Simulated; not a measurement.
# PbGe4F9, r2SCAN: a self-consistent calculation at fixed positions

Program: an electronic-structure code (development build), plane waves with its own PAW datasets. The cell is a known structure type with other elements put in, at an estimated volume. It was generated, and needn't be a real material.

## Input

Lengths are in Å, energies in eV and positions fractional. Keys for the starting density, mixing and convergence are left out.

```yaml
crystal:
  lattice:
    - [3.879147, 6.059579, 0.0]
    - [3.879147, -6.059579, 0.0]
    - [5.689916, 0.0, -4.448653]
  atoms:
    - { symbol: Pb, position: [0.0, 0.0, 0.0] }
    - { symbol: Ge, position: [0.3079, 0.6921, 0.0] }
    - { symbol: F, position: [0.865, 0.721, 0.512] }
    - { symbol: F, position: [0.279, 0.135, 0.488] }
    - { symbol: Ge, position: [0.6109, 0.1937, 0.3129] }
    - { symbol: Ge, position: [0.8063, 0.3891, 0.6871] }
    - { symbol: F, position: [0.755, 0.245, 0.0] }
    - { symbol: Ge, position: [0.9873, 0.0127, 0.5] }
    - { symbol: F, position: [0.144, 0.298, 0.157] }
    - { symbol: F, position: [0.702, 0.856, 0.843] }
    - { symbol: F, position: [0.446, 0.084, 0.846] }
    - { symbol: F, position: [0.916, 0.554, 0.154] }
    - { symbol: F, position: [0.488, 0.854, 0.644] }
    - { symbol: F, position: [0.146, 0.512, 0.356] }
kpoints:
  mp_grid: { grid: [4, 4, 4], shift: [0.0, 0.0, 0.5] }
magnetization:
  spin_polarized: false
scf:
  occupations: { method: fermi_dirac }
  lower_state_search: "off"
hamiltonian:
  pseudopotentials: { kind: paw }
  xc: r2scan
basis:
  ecutwfc: 500
```

## Result

- Free energy: -36408.6614 eV per cell, -2600.6187 eV per atom (its zero depends on the PAW datasets)
- Energy extrapolated to zero smearing: -36408.6232 eV per cell
- Valence electrons: 133
- k-points at the start of the run: 20
- Spin: not polarised

Electrons near each atom are the smooth valence density's integral over a sphere (radii in Å: Pb 1.40, Ge 1.40, F 0.96). The spheres may overlap, only waves up to 11 Å⁻¹ are summed, and the values aren't ionic charges.

| Atom | Electrons |
|---|---|
| Pb 1 | 11.82 |
| Ge 2 | 14.47 |
| F 3 | 6.81 |
| F 4 | 6.81 |
| Ge 5 | 13.72 |
| Ge 6 | 13.72 |
| F 7 | 6.86 |
| Ge 8 | 14.66 |
| F 9 | 6.86 |
| F 10 | 6.86 |
| F 11 | 6.80 |
| F 12 | 6.80 |
| F 13 | 6.88 |
| F 14 | 6.88 |

Long-wave Fourier components of the smooth valence density, as its integral over the cell times exp(-iG·r), in electrons:

| h k l | d, Å | Re | Im |
|---|---|---|---|
| 0 1 1 | 6.084 | -16.4 | 17.2 |
| 1 0 1 | 6.084 | -16.4 | -17.2 |
| 1 -1 0 | 6.060 | -15.0 | -1.31 |
| 0 0 1 | 4.449 | 1.14 | 0.00 |
| 0 1 0 | 4.446 | 14.7 | -9.57 |
| 1 0 0 | 4.446 | 14.7 | 9.57 |
| 1 1 1 | 3.593 | 33.4 | 0.00 |
| 1 -1 1 | 3.586 | -11.4 | 13.7 |
| 1 -1 -1 | 3.586 | -11.4 | 13.7 |
| 1 1 2 | 3.518 | 1.95 | 0.00 |
| 1 -2 -1 | 3.503 | 4.39 | -7.24 |
| 2 -1 1 | 3.503 | 4.39 | -7.24 |
| 0 1 2 | 3.094 | 22.4 | 28.3 |
| 1 0 2 | 3.094 | 22.4 | -28.3 |

This state isn't known to be the ground state.
